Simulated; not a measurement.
# Ni2Sn2Cl12, PBE: a self-consistent calculation at fixed positions

Program: an electronic-structure code (development build), plane waves with its own PAW datasets. The cell is a slab in vacuum. It was generated, and needn't be a real material.

## Input

Lengths are in Å, energies in eV and positions fractional. Keys for the starting density, mixing and convergence are left out.

```yaml
crystal:
  lattice:
    - [6.670826, 0.0, 0.0]
    - [0.045195, 9.26776, 0.0]
    - [0.0, 0.0, 18.793927]
  atoms:
    - { symbol: Ni, position: [0.41521, 0.117463, 0.148396] }
    - { symbol: Ni, position: [0.904407, 0.653156, 0.326476] }
    - { symbol: Sn, position: [0.415683, 0.624024, 0.149402] }
    - { symbol: Sn, position: [0.911525, 0.151884, 0.330128] }
    - { symbol: Cl, position: [0.812564, 0.009206, 0.091255] }
    - { symbol: Cl, position: [0.305306, 0.55483, 0.267661] }
    - { symbol: Cl, position: [0.218112, 0.20843, 0.016853] }
    - { symbol: Cl, position: [0.717951, 0.735854, 0.199163] }
    - { symbol: Cl, position: [0.213275, 0.833531, 0.158464] }
    - { symbol: Cl, position: [0.706559, 0.367382, 0.337601] }
    - { symbol: Cl, position: [0.519697, 0.674318, 0.032328] }
    - { symbol: Cl, position: [0.008561, 0.215795, 0.208923] }
    - { symbol: Cl, position: [0.113016, 0.487616, 0.097648] }
    - { symbol: Cl, position: [0.597551, 0.02297, 0.28044] }
    - { symbol: Cl, position: [0.621076, 0.389848, 0.139022] }
    - { symbol: Cl, position: [0.111195, 0.929849, 0.31753] }
kpoints:
  mp_grid: { grid: [3, 2, 1], shift: [0.5, 0.0, 0.0] }
magnetization:
  spin_polarized: false
scf:
  occupations: { method: fermi_dirac }
  lower_state_search: "off"
hamiltonian:
  pseudopotentials: { kind: paw }
  xc: pbe
basis:
  ecutwfc: 420
```

## Result

- Free energy: -36683.4285 eV per cell, -2292.7143 eV per atom (its zero depends on the PAW datasets)
- Energy extrapolated to zero smearing: -36682.9260 eV per cell
- Valence electrons: 148
- k-points at the start of the run: 4
- Spin: not polarised

Electrons near each atom are the smooth valence density's integral over a sphere (radii in Å: Ni 1.38, Sn 1.40, Cl 1.28). The spheres may overlap, only waves up to 11 Å⁻¹ are summed, and the values aren't ionic charges.

| Atom | Electrons |
|---|---|
| Ni 1 | 16.56 |
| Ni 2 | 16.64 |
| Sn 3 | 12.27 |
| Sn 4 | 12.13 |
| Cl 5 | 5.92 |
| Cl 6 | 6.18 |
| Cl 7 | 5.91 |
| Cl 8 | 6.14 |
| Cl 9 | 6.18 |
| Cl 10 | 6.14 |
| Cl 11 | 6.16 |
| Cl 12 | 6.13 |
| Cl 13 | 6.05 |
| Cl 14 | 6.12 |
| Cl 15 | 6.10 |
| Cl 16 | 6.13 |

Long-wave Fourier components of the smooth valence density, as its integral over the cell times exp(-iG·r), in electrons:

| h k l | d, Å | Re | Im |
|---|---|---|---|
| 0 0 1 | 18.794 | 32.7 | -113 |
| 0 0 2 | 9.397 | -42.9 | -24.8 |
| 0 1 0 | 9.268 | 0.76 | 0.54 |
| 0 1 1 | 8.312 | 2.74 | -3.82 |
| 0 1 -1 | 8.312 | -2.41 | -0.76 |
| 1 0 0 | 6.671 | -0.98 | 1.35 |
| 0 1 2 | 6.598 | -4.52 | -6.54 |
| 0 1 -2 | 6.598 | -0.89 | -3.41 |
| 1 0 1 | 6.287 | -20.0 | -22.0 |
| 1 0 -1 | 6.287 | -30.5 | -17.2 |
| 0 0 3 | 6.265 | 6.46 | -7.43 |
| 1 0 2 | 5.439 | -32.8 | 29.1 |
| 1 0 -2 | 5.439 | 18.1 | -46.6 |
| 1 1 0 | 5.427 | 2.03 | -2.44 |

This state isn't known to be the ground state.
